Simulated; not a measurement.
# Re2O4, PBEsol: a self-consistent calculation at fixed positions

Program: an electronic-structure code (development build), plane waves with its own PAW datasets. The cell is a known structure type with other elements put in, at an estimated volume. It was generated, and needn't be a real material.

## Input

Lengths are in Å, energies in eV and positions fractional. Keys for the starting density, mixing and convergence are left out.

```yaml
crystal:
  lattice:
    - [4.67373638, 0.0, 0.0]
    - [0.0, 4.67373638, 0.0]
    - [0.0, 0.0, 3.07228844]
  atoms:
    - { symbol: Re, position: [0.0, 0.0, 0.0], spin: 3.0 }
    - { symbol: Re, position: [0.5, 0.5, 0.5], spin: -3.0 }
    - { symbol: O, position: [0.304, 0.304, 0.0] }
    - { symbol: O, position: [0.696, 0.696, 0.0] }
    - { symbol: O, position: [0.804, 0.196, 0.5] }
    - { symbol: O, position: [0.196, 0.804, 0.5] }
kpoints:
  mp_grid: { grid: [4, 4, 6], shift: [0.0, 0.0, 0.0] }
magnetization:
  spin_polarized: true
scf:
  occupations: { method: fermi_dirac }
hamiltonian:
  pseudopotentials: { kind: paw }
  xc: pbesol
basis:
  ecutwfc: 420
```

## Result

- Free energy: -23715.3290 eV per cell, -3952.5548 eV per atom (its zero depends on the PAW datasets)
- Energy extrapolated to zero smearing: -23715.2524 eV per cell
- Valence electrons: 54
- k-points at the start of the run: 28
- Spin: collinear
- Total spin moment of the cell: about 0.0 μB

Electrons near each atom are the smooth valence density's integral over a sphere (radii in Å: Re 1.40, O 0.95). The spheres may overlap, only waves up to 11 Å⁻¹ are summed, and the values aren't ionic charges. The spin moments are the program's own, from other spheres that don't overlap.

| Atom | Electrons | Spin moment, μB |
|---|---|---|
| Re 1 | 14.16 | 0.59 |
| Re 2 | 14.16 | -0.59 |
| O 3 | 5.77 | -0.03 |
| O 4 | 5.77 | -0.03 |
| O 5 | 5.77 | 0.03 |
| O 6 | 5.77 | 0.03 |

Long-wave Fourier components of the smooth valence density, as its integral over the cell times exp(-iG·r), in electrons:

| h k l | d, Å | Re | Im |
|---|---|---|---|
| 1 1 0 | 3.305 | 19.8 | 0.00 |
| 1 -1 0 | 3.305 | 19.8 | 0.00 |
| 0 1 1 | 2.567 | 8.37 | 0.00 |
| 0 1 -1 | 2.567 | 8.37 | 0.00 |
| 1 0 1 | 2.567 | 8.37 | 0.00 |
| 1 0 -1 | 2.567 | 8.37 | 0.00 |
| 0 2 0 | 2.337 | 0.77 | 0.00 |
| 2 0 0 | 2.337 | 0.77 | 0.00 |
| 1 1 1 | 2.250 | -12.2 | 0.00 |
| 1 1 -1 | 2.250 | -12.2 | 0.00 |
| 1 -1 1 | 2.250 | 12.2 | 0.00 |
| 1 -1 -1 | 2.250 | 12.2 | 0.00 |
| 1 2 0 | 2.090 | 7.56 | 0.00 |
| 1 -2 0 | 2.090 | -7.56 | 0.00 |

This state isn't known to be the ground state.
